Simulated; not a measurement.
# Au7K4Ge2, r2SCAN: a self-consistent calculation at fixed positions

Program: an electronic-structure code (development build), plane waves with its own PAW datasets. The cell is disordered. It was generated, and needn't be a real material.

## Input

Lengths are in Å, energies in eV and positions fractional. Keys for the starting density, mixing and convergence are left out.

```yaml
crystal:
  lattice:
    - [7.112204, 0.909207, -0.637304]
    - [-0.649216, 7.25164, 1.216511]
    - [-0.820494, -0.071363, 6.788483]
  atoms:
    - { symbol: Au, position: [0.961829, 0.839606, 0.127939] }
    - { symbol: K, position: [0.229958, 0.591623, 0.512456] }
    - { symbol: K, position: [0.148111, 0.178527, 0.308628] }
    - { symbol: Au, position: [0.765562, 0.768185, 0.635868] }
    - { symbol: Au, position: [0.792888, 0.37908, 0.422365] }
    - { symbol: Au, position: [0.034448, 0.522719, 0.896813] }
    - { symbol: Au, position: [0.258441, 0.235491, 0.850077] }
    - { symbol: Au, position: [0.572499, 0.153538, 0.632484] }
    - { symbol: Au, position: [0.312902, 0.725555, 0.077247] }
    - { symbol: Ge, position: [0.30781, 0.926758, 0.717007] }
    - { symbol: Ge, position: [0.902904, 0.172379, 0.885589] }
    - { symbol: K, position: [0.593289, 0.023782, 0.217042] }
    - { symbol: K, position: [0.61286, 0.476606, 0.949106] }
kpoints:
  mp_grid: { grid: [3, 3, 3], shift: [0.0, 0.5, 0.0] }
magnetization:
  spin_polarized: false
scf:
  occupations: { method: fermi_dirac }
  lower_state_search: "off"
hamiltonian:
  pseudopotentials: { kind: paw }
  xc: r2scan
basis:
  ecutwfc: 500
```

## Result

- Free energy: -106919.4448 eV per cell, -8224.5727 eV per atom (its zero depends on the PAW datasets)
- Energy extrapolated to zero smearing: -106919.3713 eV per cell
- Valence electrons: 197
- k-points at the start of the run: 14
- Spin: not polarised

Electrons near each atom are the smooth valence density's integral over a sphere (radii in Å: Au 1.40, K 1.40, Ge 1.40). The spheres may overlap, only waves up to 11 Å⁻¹ are summed, and the values aren't ionic charges.

| Atom | Electrons |
|---|---|
| Au 1 | 17.80 |
| K 2 | 7.88 |
| K 3 | 7.90 |
| Au 4 | 17.73 |
| Au 5 | 17.76 |
| Au 6 | 17.84 |
| Au 7 | 17.88 |
| Au 8 | 17.85 |
| Au 9 | 17.86 |
| Ge 10 | 12.73 |
| Ge 11 | 12.71 |
| K 12 | 7.89 |
| K 13 | 7.91 |

Long-wave Fourier components of the smooth valence density, as the integral over the cell of the density times exp(-iG·r), in electrons:

| h k l | d, Å | Re | Im |
|---|---|---|---|
| 0 1 0 | 7.269 | 4.74 | -2.64 |
| 1 0 0 | 7.029 | 16.1 | -0.43 |
| 0 0 1 | 6.589 | 18.2 | 30.5 |
| 1 0 -1 | 5.422 | 17.0 | -21.6 |
| 0 1 1 | 5.364 | 12.7 | 14.4 |
| 1 1 0 | 5.208 | -8.45 | 4.94 |
| 1 -1 0 | 4.911 | -23.2 | -11.4 |
| 1 -1 -1 | 4.563 | 4.78 | 11.2 |
| 0 1 -1 | 4.510 | -18.6 | 9.18 |
| 1 0 1 | 4.363 | 25.4 | -36.0 |
| 1 1 -1 | 4.158 | 10.3 | 31.4 |
| 1 1 1 | 4.017 | 11.1 | -26.1 |
| 0 2 0 | 3.635 | -26.0 | -4.29 |
| 1 -1 1 | 3.515 | 11.2 | 10.9 |

This state isn't known to be the ground state.
